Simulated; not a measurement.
# Ti4C2S2Ga, PBE +U: a self-consistent calculation at fixed positions

Program: an electronic-structure code (development build), plane waves with its own PAW datasets. The cell is a crystal's, with a point defect. It was generated, and needn't be a real material.

## Input

Lengths are in Å, energies in eV and positions fractional. Keys for the starting density, mixing and convergence are left out.

```yaml
crystal:
  lattice:
    - [1.726989, 3.000718, 0.019042]
    - [-1.731346, 3.003234, 0.010399]
    - [0.030153, 0.059307, 12.12448]
  atoms:
    - { symbol: Ti, position: [0.296494, 0.354693, 0.092693] }
    - { symbol: Ti, position: [0.637851, 0.688371, 0.591059] }
    - { symbol: Ti, position: [0.303455, 0.350925, 0.414074] }
    - { symbol: Ti, position: [0.633991, 0.692167, 0.888713] }
    - { symbol: C, position: [0.01515, 0.032043, 0.996192] }
    - { symbol: C, position: [0.996864, 0.000811, 0.490788] }
    - { symbol: S, position: [0.651422, 0.673312, 0.260063] }
    - { symbol: S, position: [0.379335, 0.333121, 0.742789] }
    - { symbol: Ga, position: [0.046514, 0.925058, 0.726995] }
kpoints:
  mp_grid: { grid: [6, 6, 2], shift: [0.0, 0.0, 0.5] }
magnetization:
  spin_polarized: false
scf:
  occupations: { method: fermi_dirac }
hamiltonian:
  pseudopotentials: { kind: paw }
  xc: pbe
  hubbard:
    projectors: all-electron-ortho-atomic
    sites: [{ species: Ti, l: d, u: 7.07, j: 0.55 }]
basis:
  ecutwfc: 420
```

## Result

- Free energy: -16062.0402 eV per cell, -1784.6711 eV per atom (its zero depends on the PAW datasets)
- Energy extrapolated to zero smearing: -16061.9743 eV per cell
- Valence electrons: 81
- k-points at the start of the run: 36
- Spin: not polarised

Electrons near each atom are the smooth valence density's integral over a sphere (radii in Å: Ti 1.40, C 1.06, S 1.32, Ga 1.40). The spheres may overlap, only waves up to 11 Å⁻¹ are summed, and the values aren't ionic charges.

| Atom | Electrons |
|---|---|
| Ti 1 | 10.58 |
| Ti 2 | 11.18 |
| Ti 3 | 10.84 |
| Ti 4 | 10.93 |
| C 5 | 3.70 |
| C 6 | 3.82 |
| S 7 | 5.37 |
| S 8 | 6.59 |
| Ga 9 | 13.95 |

Eigenvalues of the Hubbard occupation matrices (for one spin):

- Ti 1 3d: 0.11 0.13 0.14 0.30 0.51
- Ti 2 3d: 0.12 0.13 0.14 0.49 0.59
- Ti 3 3d: 0.17 0.17 0.26 0.31 0.33
- Ti 4 3d: 0.11 0.12 0.14 0.29 0.74

Long-wave Fourier components of the smooth valence density, as its integral over the cell times exp(-iG·r), in electrons:

| h k l | d, Å | Re | Im |
|---|---|---|---|
| 0 0 1 | 12.124 | -3.58 | 13.7 |
| 0 0 2 | 6.062 | 1.26 | -2.15 |
| 0 0 3 | 4.041 | 1.43 | -10.6 |
| 0 0 4 | 3.031 | -2.72 | 3.32 |
| 1 1 0 | 3.002 | -2.81 | -0.13 |
| 0 1 0 | 2.999 | -3.45 | 5.96 |
| 1 0 0 | 2.995 | -3.81 | -5.08 |
| 1 1 1 | 2.921 | 6.32 | 8.98 |
| 1 0 1 | 2.914 | -7.57 | 4.35 |
| 0 1 1 | 2.911 | -14.2 | 7.79 |
| 0 1 -1 | 2.910 | 12.6 | -10.5 |
| 1 1 -1 | 2.907 | -8.26 | -10.2 |
| 1 0 -1 | 2.901 | 6.48 | -5.08 |
| 1 1 2 | 2.701 | -6.14 | -3.14 |

This state isn't known to be the ground state.
